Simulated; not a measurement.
# SrF6Cr, PBE with spin-orbit coupling: a self-consistent calculation at fixed positions

Program: an electronic-structure code (development build), plane waves with its own PAW datasets. The cell is strained, with displaced atoms. It was generated, and needn't be a real material.

## Input

Lengths are in Å, energies in eV and positions fractional. Keys for the starting density, mixing and convergence are left out.

```yaml
crystal:
  lattice:
    - [3.510428, 2.096817, 2.243832]
    - [-3.548763, 2.067232, 2.329935]
    - [-0.044789, -4.175288, 2.296966]
  atoms:
    - { symbol: Sr, position: [0.49941, 0.501646, 0.486552] }
    - { symbol: F, position: [0.251662, 0.877929, 0.27332] }
    - { symbol: F, position: [0.258687, 0.275216, 0.898567] }
    - { symbol: F, position: [0.895302, 0.281117, 0.245638] }
    - { symbol: F, position: [0.733526, 0.104684, 0.725485] }
    - { symbol: F, position: [0.115228, 0.736241, 0.741839] }
    - { symbol: F, position: [0.752714, 0.730842, 0.101096] }
    - { symbol: Cr, position: [0.004072, 0.994732, 0.002264], spin: 3, spin_axis: [-0.0094, -0.87613, 0.48199] }
kpoints:
  mp_grid: { grid: [4, 4, 4], shift: [0.5, 0.0, 0.0] }
magnetization:
  noncollinear: true
  spin_orbit: true
scf:
  occupations: { method: gaussian, width: 0.1204 }
hamiltonian:
  pseudopotentials: { kind: paw_fr }
  xc: pbe
basis:
  ecutwfc: 420
```

## Result

- Free energy: -11779.9840 eV per cell, -1472.4980 eV per atom (its zero depends on the PAW datasets)
- Energy extrapolated to zero smearing: -11779.9645 eV per cell
- Valence electrons: 66
- k-points at the start of the run: 64
- Spin: spinor wavefunctions
- Total spin moment of the cell: about (0.0, 0.2, 2.0) μB

Electrons near each atom are the smooth valence density's integral over a sphere (radii in Å: Sr 1.40, F 0.96, Cr 1.40). The spheres may overlap, only waves up to 11 Å⁻¹ are summed, and the values aren't ionic charges. The spin moments are the program's own, under a smooth weight round each atom that overlaps its neighbours', so an atom can show some of a neighbour's spin and they needn't add up to the total.

| Atom | Electrons | Spin moment (x, y, z), μB |
|---|---|---|
| Sr 1 | 7.92 | 0.00, 0.00, 0.00 |
| F 2 | 6.75 | 0.00, 0.02, 0.18 |
| F 3 | 6.72 | 0.00, 0.01, 0.14 |
| F 4 | 6.72 | 0.00, 0.01, 0.14 |
| F 5 | 6.73 | 0.00, 0.01, 0.14 |
| F 6 | 6.73 | 0.00, 0.01, 0.15 |
| F 7 | 6.75 | 0.00, 0.02, 0.18 |
| Cr 8 | 15.56 | 0.01, 0.15, 1.74 |

Long-wave Fourier components of the smooth valence density, as its integral over the cell times exp(-iG·r), in electrons:

| h k l | d, Å | Re | Im |
|---|---|---|---|
| 0 0 1 | 4.633 | 12.7 | -0.70 |
| 0 1 0 | 4.617 | 10.6 | 1.06 |
| 1 0 0 | 4.539 | 13.3 | -0.66 |
| 1 0 -1 | 3.604 | 12.5 | 0.75 |
| 0 1 -1 | 3.578 | 9.93 | -1.47 |
| 1 -1 0 | 3.529 | 10.2 | -0.80 |
| 0 1 1 | 3.030 | 14.1 | 0.95 |
| 1 1 0 | 3.007 | 15.3 | 0.82 |
| 1 0 1 | 2.971 | 16.1 | -0.69 |
| 1 1 -1 | 2.844 | 13.3 | 0.60 |
| 1 -1 -1 | 2.838 | 15.3 | -0.23 |
| 1 -1 1 | 2.777 | 12.9 | -0.71 |
| 0 0 2 | 2.316 | -4.53 | -0.46 |
| 0 2 0 | 2.308 | -5.51 | 1.90 |

This state isn't known to be the ground state.
